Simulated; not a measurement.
# AgLa, a composed functional with spin-orbit coupling: a self-consistent calculation at fixed positions

Program: an electronic-structure code (development build), plane waves with its own PAW datasets. The cell matches entry 9008798 of the Crystallography Open Database, at 1.026 times its volume per atom.

## Input

Lengths are in Å, energies in eV and positions fractional. Keys for the starting density, mixing and convergence are left out.

```yaml
crystal:
  lattice:
    - [3.791815, 0.0, 0.0]
    - [0.0, 3.791815, 0.0]
    - [0.0, 0.0, 3.791815]
  atoms:
    - { symbol: Ag, position: [0.0, 0.0, 0.0] }
    - { symbol: La, position: [0.5, 0.5, 0.5] }
kpoints:
  mp_grid: { grid: [3, 3, 3], shift: [0, 0, 0] }
magnetization:
  noncollinear: true
  spin_orbit: true
scf:
  occupations: { method: fermi_dirac, width: 0.1155 }
hamiltonian:
  pseudopotentials: { kind: paw_fr }
  xc: { exchange: pbesol, correlation: pbesol, exx: { coeff: 0.367 } }
basis:
  ecutwfc: 420
```

## Result

The hybrid ran on the mesh above. Its free energy and density were then corrected to a 5×5×5 mesh, by adding the change that a PBEsol run showed between the two meshes.

- Free energy: -13750.3429 eV per cell, -6875.1715 eV per atom (its zero depends on the PAW datasets)
- Valence electrons: 30
- k-points at the start of the run: 4
- Spin: spinor wavefunctions, with every site's spin moment under 0.01 μB

Electrons near each atom are the smooth valence density's integral over a sphere (radii in Å: Ag 1.40, La 1.40). The spheres may overlap, only waves up to 11 Å⁻¹ are summed, and the values aren't ionic charges.

| Atom | Electrons |
|---|---|
| Ag 1 | 18.14 |
| La 2 | 8.12 |

Long-wave Fourier components of the smooth valence density, as its integral over the cell times exp(-iG·r), in electrons:

| h k l | d, Å | Re | Im |
|---|---|---|---|
| 0 0 1 | 3.792 | 9.15 | 0.00 |
| 0 1 0 | 3.792 | 9.15 | 0.00 |
| 1 0 0 | 3.792 | 9.15 | 0.00 |
| 0 1 1 | 2.681 | 14.7 | 0.00 |
| 0 1 -1 | 2.681 | 14.7 | 0.00 |
| 1 0 1 | 2.681 | 14.7 | 0.00 |
| 1 0 -1 | 2.681 | 14.7 | 0.00 |
| 1 1 0 | 2.681 | 14.7 | 0.00 |
| 1 -1 0 | 2.681 | 14.7 | 0.00 |
| 1 1 1 | 2.189 | 7.28 | 0.00 |
| 1 1 -1 | 2.189 | 7.28 | 0.00 |
| 1 -1 1 | 2.189 | 7.28 | 0.00 |
| 1 -1 -1 | 2.189 | 7.28 | 0.00 |
| 0 0 2 | 1.896 | 8.78 | 0.00 |

This state isn't known to be the ground state.
